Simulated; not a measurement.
# Ir4K2O6, r2SCAN: a self-consistent calculation at fixed positions

Program: an electronic-structure code (development build), plane waves with its own PAW datasets. The cell is a known structure type with other elements put in, then strained and with its atoms displaced. It was generated, and needn't be a real material.

## Input

Lengths are in Å, energies in eV and positions fractional. Keys for the starting density, mixing and convergence are left out.

```yaml
crystal:
  lattice:
    - [2.856941, 5.077547, -0.049483]
    - [-3.008023, 5.164774, -0.049389]
    - [-2.957759, 1.691832, 6.026436]
  atoms:
    - { symbol: Ir, position: [0.001337, 0.502531, 0.000152] }
    - { symbol: Ir, position: [0.494762, 0.002387, 0.001126] }
    - { symbol: Ir, position: [0.495834, 0.502047, 0.999437] }
    - { symbol: Ir, position: [0.009705, 0.993841, 0.006165] }
    - { symbol: K, position: [0.158316, 0.675719, 0.501217] }
    - { symbol: K, position: [0.826812, 0.340403, 0.495271] }
    - { symbol: O, position: [0.121231, 0.757105, 0.842378] }
    - { symbol: O, position: [0.129337, 0.268818, 0.843486] }
    - { symbol: O, position: [0.593274, 0.278449, 0.839704] }
    - { symbol: O, position: [0.874482, 0.255719, 0.14292] }
    - { symbol: O, position: [0.392724, 0.732155, 0.145871] }
    - { symbol: O, position: [0.87173, 0.722075, 0.149494] }
kpoints:
  mp_grid: { grid: [4, 4, 3], shift: [0.0, 0.0, 0.0] }
magnetization:
  spin_polarized: false
scf:
  occupations: { method: fermi_dirac, width: 0.0352 }
  lower_state_search: "off"
hamiltonian:
  pseudopotentials: { kind: paw }
  xc: r2scan
basis:
  ecutwfc: 500
```

## Result

- Free energy: -54282.6570 eV per cell, -4523.5548 eV per atom (its zero depends on the PAW datasets)
- Energy extrapolated to zero smearing: -54282.6505 eV per cell
- Valence electrons: 122
- k-points at the start of the run: 26
- Spin: not polarised

Electrons near each atom are the smooth valence density's integral over a sphere (radii in Å: Ir 1.40, K 1.40, O 0.95). The spheres may overlap, only waves up to 11 Å⁻¹ are summed, and the values aren't ionic charges.

| Atom | Electrons |
|---|---|
| Ir 1 | 16.85 |
| Ir 2 | 17.07 |
| Ir 3 | 16.97 |
| Ir 4 | 16.82 |
| K 5 | 7.91 |
| K 6 | 7.90 |
| O 7 | 5.94 |
| O 8 | 5.94 |
| O 9 | 5.87 |
| O 10 | 5.96 |
| O 11 | 6.01 |
| O 12 | 5.95 |

Long-wave Fourier components of the smooth valence density, as its integral over the cell times exp(-iG·r), in electrons:

| h k l | d, Å | Re | Im |
|---|---|---|---|
| 0 0 1 | 6.042 | 63.1 | -0.05 |
| 1 1 0 | 4.951 | 13.2 | -0.38 |
| 0 1 1 | 4.945 | 13.5 | 0.21 |
| 1 0 0 | 4.829 | 13.2 | -1.72 |
| 0 1 0 | 4.498 | -9.59 | 0.99 |
| 1 1 1 | 4.420 | -10.4 | -0.53 |
| 1 0 -1 | 4.413 | -10.2 | -1.34 |
| 1 1 -1 | 3.426 | 4.07 | -0.70 |
| 0 1 2 | 3.388 | 4.00 | 0.39 |
| 1 0 1 | 3.349 | 3.92 | -2.17 |
| 0 0 2 | 3.021 | 40.1 | -1.36 |
| 1 2 1 | 2.988 | 1.64 | -1.35 |
| 0 1 -1 | 2.978 | -3.29 | 0.63 |
| 1 0 -2 | 2.954 | -2.90 | 0.23 |

This state isn't known to be the ground state.
